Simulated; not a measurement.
# B3N6LiSr4, PBE: a self-consistent calculation at fixed positions

Program: an electronic-structure code (development build), plane waves with its own PAW datasets. The cell is strained, with displaced atoms. It was generated, and needn't be a real material.

## Input

Lengths are in Å, energies in eV and positions fractional. Keys for the starting density, mixing and convergence are left out.

```yaml
crystal:
  lattice:
    - [-3.664556, 3.744229, 3.766855]
    - [3.815023, -3.673486, 3.846579]
    - [3.67736, 3.686289, -3.696112]
  atoms:
    - { symbol: B, position: [0.988505, 0.485035, 0.479822] }
    - { symbol: B, position: [0.499638, 0.995819, 0.503274] }
    - { symbol: B, position: [0.513409, 0.506269, 0.006856] }
    - { symbol: "N", position: [0.984422, 0.322034, 0.290728] }
    - { symbol: "N", position: [0.330905, 0.003812, 0.303283] }
    - { symbol: "N", position: [0.014157, 0.717219, 0.706007] }
    - { symbol: "N", position: [0.6992, 0.999234, 0.667043] }
    - { symbol: "N", position: [0.308724, 0.300124, 0.985123] }
    - { symbol: "N", position: [0.683945, 0.69051, 0.006324] }
    - { symbol: Li, position: [0.981109, 0.971237, 0.001503] }
    - { symbol: Sr, position: [0.465523, 0.481491, 0.476548] }
    - { symbol: Sr, position: [0.491916, 0.010937, 0.0171] }
    - { symbol: Sr, position: [0.015166, 0.992841, 0.49288] }
    - { symbol: Sr, position: [0.015075, 0.496802, 0.9983] }
kpoints:
  mp_grid: { grid: [4, 4, 4], shift: [0.0, 0.5, 0.5] }
magnetization:
  spin_polarized: false
scf:
  occupations: { method: fermi_dirac }
  lower_state_search: "off"
hamiltonian:
  pseudopotentials: { kind: paw }
  xc: pbe
basis:
  ecutwfc: 420
```

## Result

- Free energy: -17166.3764 eV per cell, -1226.1697 eV per atom (its zero depends on the PAW datasets)
- Energy extrapolated to zero smearing: -17166.3764 eV per cell
- Valence electrons: 82
- k-points at the start of the run: 32
- Spin: not polarised

Electrons near each atom are the smooth valence density's integral over a sphere (radii in Å: B 1.15, N 1.02, Li 1.40, Sr 1.40). The spheres may overlap, only waves up to 11 Å⁻¹ are summed, and the values aren't ionic charges.

| Atom | Electrons |
|---|---|
| B 1 | 3.79 |
| B 2 | 4.17 |
| B 3 | 3.91 |
| N 4 | 5.12 |
| N 5 | 5.04 |
| N 6 | 4.77 |
| N 7 | 5.02 |
| N 8 | 4.92 |
| N 9 | 5.04 |
| Li 10 | 2.84 |
| Sr 11 | 8.07 |
| Sr 12 | 8.16 |
| Sr 13 | 8.11 |
| Sr 14 | 8.10 |

Long-wave Fourier components of the smooth valence density, as its integral over the cell times exp(-iG·r), in electrons:

| h k l | d, Å | Re | Im |
|---|---|---|---|
| 0 1 0 | 5.446 | 3.50 | -0.59 |
| 1 0 0 | 5.366 | 2.30 | -2.44 |
| 0 0 1 | 5.282 | 3.33 | -2.56 |
| 1 -1 0 | 5.266 | 2.10 | -0.76 |
| 0 1 -1 | 5.266 | 1.93 | -0.62 |
| 1 0 -1 | 5.234 | 2.05 | -1.59 |
| 1 1 -1 | 3.804 | -5.85 | -2.73 |
| 1 -1 -1 | 3.744 | -6.05 | -2.04 |
| 1 -1 1 | 3.715 | -5.41 | 0.70 |
| 1 1 0 | 3.149 | -10.2 | 2.17 |
| 0 1 1 | 3.115 | -11.0 | 0.85 |
| 0 2 -1 | 3.105 | -10.5 | 0.67 |
| 1 0 1 | 3.091 | -8.21 | 1.76 |
| 1 -2 0 | 3.089 | -9.57 | -3.99 |

This state isn't known to be the ground state.
